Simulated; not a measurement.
# La4Ag4, r2SCAN: a self-consistent calculation at fixed positions

Program: an electronic-structure code (development build), plane waves with its own PAW datasets. The cell is a crystal's, with a point defect. It was generated, and needn't be a real material.

## Input

Lengths are in Å, energies in eV and positions fractional. Keys for the starting density, mixing and convergence are left out.

```yaml
crystal:
  lattice:
    - [7.700558, 3.826626, -0.003172]
    - [-0.003201, 7.659654, 0.018772]
    - [-0.006279, 0.009386, 3.864039]
  atoms:
    - { symbol: La, position: [0.250989, 0.077095, 0.53156] }
    - { symbol: La, position: [0.254982, 0.642196, 0.488919] }
    - { symbol: Ag, position: [0.744971, 0.383721, 0.570941] }
    - { symbol: La, position: [0.789812, 0.810929, 0.454134] }
    - { symbol: Ag, position: [0.006999, 0.981315, 0.014249] }
    - { symbol: Ag, position: [0.01825, 0.505829, 0.978817] }
    - { symbol: La, position: [0.461067, 0.265928, 0.971453] }
    - { symbol: Ag, position: [0.534823, 0.742494, 0.09531] }
kpoints:
  mp_grid: { grid: [3, 3, 5], shift: [0.5, 0.5, 0.5] }
magnetization:
  spin_polarized: false
scf:
  occupations: { method: fermi_dirac }
  lower_state_search: "off"
hamiltonian:
  pseudopotentials: { kind: paw }
  xc: r2scan
basis:
  ecutwfc: 500
```

## Result

- Free energy: -55474.2647 eV per cell, -6934.2831 eV per atom (its zero depends on the PAW datasets)
- Energy extrapolated to zero smearing: -55474.1389 eV per cell
- Valence electrons: 120
- k-points at the start of the run: 23
- Spin: not polarised

Electrons near each atom are the smooth valence density's integral over a sphere (radii in Å: La 1.40, Ag 1.40). The spheres may overlap, only waves up to 11 Å⁻¹ are summed, and the values aren't ionic charges.

| Atom | Electrons |
|---|---|
| La 1 | 8.26 |
| La 2 | 8.31 |
| Ag 3 | 17.90 |
| La 4 | 8.23 |
| Ag 5 | 18.08 |
| Ag 6 | 18.10 |
| La 7 | 8.32 |
| Ag 8 | 18.10 |

Long-wave Fourier components of the smooth valence density, as its integral over the cell times exp(-iG·r), in electrons:

| h k l | d, Å | Re | Im |
|---|---|---|---|
| 1 0 0 | 7.702 | 10.5 | 7.06 |
| 0 1 0 | 6.861 | -9.29 | 10.6 |
| 1 1 0 | 6.856 | 3.78 | -14.5 |
| 1 -1 0 | 4.267 | 0.42 | -4.90 |
| 2 1 0 | 4.263 | 13.0 | 17.7 |
| 0 0 1 | 3.864 | 17.1 | -1.21 |
| 2 0 0 | 3.851 | 16.3 | -5.99 |
| 1 2 0 | 3.830 | 19.5 | -5.15 |
| 1 0 -1 | 3.458 | 13.1 | -15.1 |
| 1 0 1 | 3.449 | 9.15 | -1.38 |
| 0 2 0 | 3.430 | 8.53 | 10.4 |
| 2 2 0 | 3.428 | 8.74 | -8.72 |
| 0 1 1 | 3.375 | 19.9 | 4.74 |
| 1 1 1 | 3.370 | -11.5 | 6.62 |

This state isn't known to be the ground state.
